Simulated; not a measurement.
# Cu4BaAs2, r2SCANh: a self-consistent calculation at fixed positions

Program: an electronic-structure code (development build), plane waves with its own PAW datasets. The cell is strained, with displaced atoms. It was generated, and needn't be a real material.

## Input

Lengths are in Å, energies in eV and positions fractional. Keys for the starting density, mixing and convergence are left out.

```yaml
crystal:
  lattice:
    - [2.09043, 3.553214, 0.032917]
    - [-2.146343, 3.585495, 0.040934]
    - [0.003189, -2.297413, 8.090399]
  atoms:
    - { symbol: Cu, position: [0.125931, 0.20608, 0.429574] }
    - { symbol: Cu, position: [0.877765, 0.78872, 0.534156] }
    - { symbol: Cu, position: [0.446949, 0.473809, 0.336262] }
    - { symbol: Cu, position: [0.598192, 0.477686, 0.668583] }
    - { symbol: Ba, position: [0.958681, 0.98372, 0.984596] }
    - { symbol: As, position: [0.215514, 0.172831, 0.736635] }
    - { symbol: As, position: [0.727216, 0.761147, 0.24949] }
kpoints:
  mp_grid: { grid: [3, 3, 1], shift: [0, 0, 0] }
magnetization:
  spin_polarized: false
scf:
  occupations: { method: fermi_dirac }
hamiltonian:
  pseudopotentials: { kind: paw }
  xc: r2scanh
basis:
  ecutwfc: 500
```

## Result

The hybrid ran on the mesh above. Its free energy and density were then corrected to a 5×5×3 mesh, by adding the change that an r2SCAN run showed between the two meshes.

- Free energy: -42216.5279 eV per cell, -6030.9326 eV per atom (its zero depends on the PAW datasets)
- Valence electrons: 116
- k-points at the start of the run: 5
- Spin: not polarised

Electrons near each atom are the smooth valence density's integral over a sphere (radii in Å: Cu 1.40, Ba 1.40, As 1.40). The spheres may overlap, only waves up to 11 Å⁻¹ are summed, and the values aren't ionic charges.

| Atom | Electrons |
|---|---|
| Cu 1 | 18.75 |
| Cu 2 | 18.80 |
| Cu 3 | 18.76 |
| Cu 4 | 18.78 |
| Ba 5 | 7.47 |
| As 6 | 14.36 |
| As 7 | 14.31 |

Long-wave Fourier components of the smooth valence density, as its integral over the cell times exp(-iG·r), in electrons:

| h k l | d, Å | Re | Im |
|---|---|---|---|
| 0 0 1 | 8.114 | -45.4 | -2.88 |
| 0 0 2 | 4.057 | -9.50 | 5.29 |
| 0 1 0 | 3.634 | -12.4 | -2.92 |
| 1 0 0 | 3.583 | -0.09 | 5.02 |
| 1 1 -1 | 3.520 | -4.61 | -4.08 |
| 0 1 -1 | 3.499 | 1.03 | -1.03 |
| 1 0 -1 | 3.462 | -5.38 | -3.85 |
| 1 1 0 | 3.443 | -3.40 | -6.17 |
| 0 1 1 | 3.160 | 21.1 | 5.56 |
| 1 0 1 | 3.120 | -1.53 | 2.89 |
| 1 1 -2 | 3.051 | -5.00 | 12.5 |
| 0 1 -2 | 2.910 | 2.08 | 4.14 |
| 1 1 1 | 2.906 | 13.4 | 4.90 |
| 1 0 -2 | 2.894 | 8.94 | -0.77 |

This state isn't known to be the ground state.
